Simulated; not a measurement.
# La2Zn2Si2, r2SCAN: a self-consistent calculation at fixed positions

Program: an electronic-structure code (development build), plane waves with its own PAW datasets. The cell is a known structure type with other elements put in, at an estimated volume. It was generated, and needn't be a real material.

## Input

Lengths are in Å, energies in eV and positions fractional. Keys for the starting density, mixing and convergence are left out.

```yaml
crystal:
  lattice:
    - [4.327261, 0.0, 0.0]
    - [-2.163631, 3.74752, 0.0]
    - [0.0, 0.0, 8.273033]
  atoms:
    - { symbol: La, position: [0.0, 0.0, 0.0] }
    - { symbol: La, position: [0.0, 0.0, 0.5] }
    - { symbol: Zn, position: [0.3333, 0.6667, 0.25] }
    - { symbol: Zn, position: [0.6666, 0.3333, 0.75] }
    - { symbol: Si, position: [0.3333, 0.6667, 0.75] }
    - { symbol: Si, position: [0.6666, 0.3333, 0.25] }
kpoints:
  mp_grid: { grid: [5, 5, 2], shift: [0.0, 0.0, 0.0] }
magnetization:
  spin_polarized: false
scf:
  occupations: { method: cold, width: 0.0127 }
  lower_state_search: "off"
hamiltonian:
  pseudopotentials: { kind: paw }
  xc: r2scan
basis:
  ecutwfc: 500
```

## Result

- Free energy: -20462.9636 eV per cell, -3410.4939 eV per atom (its zero depends on the PAW datasets)
- Energy extrapolated to zero smearing: -20462.9634 eV per cell
- Valence electrons: 54
- k-points at the start of the run: 18
- Spin: not polarised

Electrons near each atom are the smooth valence density's integral over a sphere (radii in Å: La 1.40, Zn 1.40, Si 1.40). The spheres may overlap, only waves up to 11 Å⁻¹ are summed, and the values aren't ionic charges.

| Atom | Electrons |
|---|---|
| La 1 | 8.20 |
| La 2 | 8.20 |
| Zn 3 | 11.48 |
| Zn 4 | 11.48 |
| Si 5 | 3.38 |
| Si 6 | 3.38 |

Long-wave Fourier components of the smooth valence density, as the integral over the cell of the density times exp(-iG·r), in electrons:

| h k l | d, Å | Re | Im |
|---|---|---|---|
| 0 0 2 | 4.136 | -11.4 | 0.00 |
| 0 1 0 | 3.748 | -0.35 | 0.00 |
| 1 0 0 | 3.748 | -0.35 | 0.00 |
| 1 -1 0 | 3.748 | -0.35 | 0.00 |
| 0 1 1 | 3.414 | 13.0 | 0.00 |
| 0 1 -1 | 3.414 | -13.0 | 0.00 |
| 1 0 1 | 3.414 | -13.0 | 0.00 |
| 1 0 -1 | 3.414 | 13.0 | 0.00 |
| 1 -1 1 | 3.414 | 13.0 | 0.00 |
| 1 -1 -1 | 3.414 | -13.0 | 0.00 |
| 0 1 2 | 2.777 | 15.7 | 0.00 |
| 0 1 -2 | 2.777 | 15.7 | 0.00 |
| 1 0 2 | 2.777 | 15.7 | 0.00 |
| 1 0 -2 | 2.777 | 15.7 | 0.00 |

This state isn't known to be the ground state.
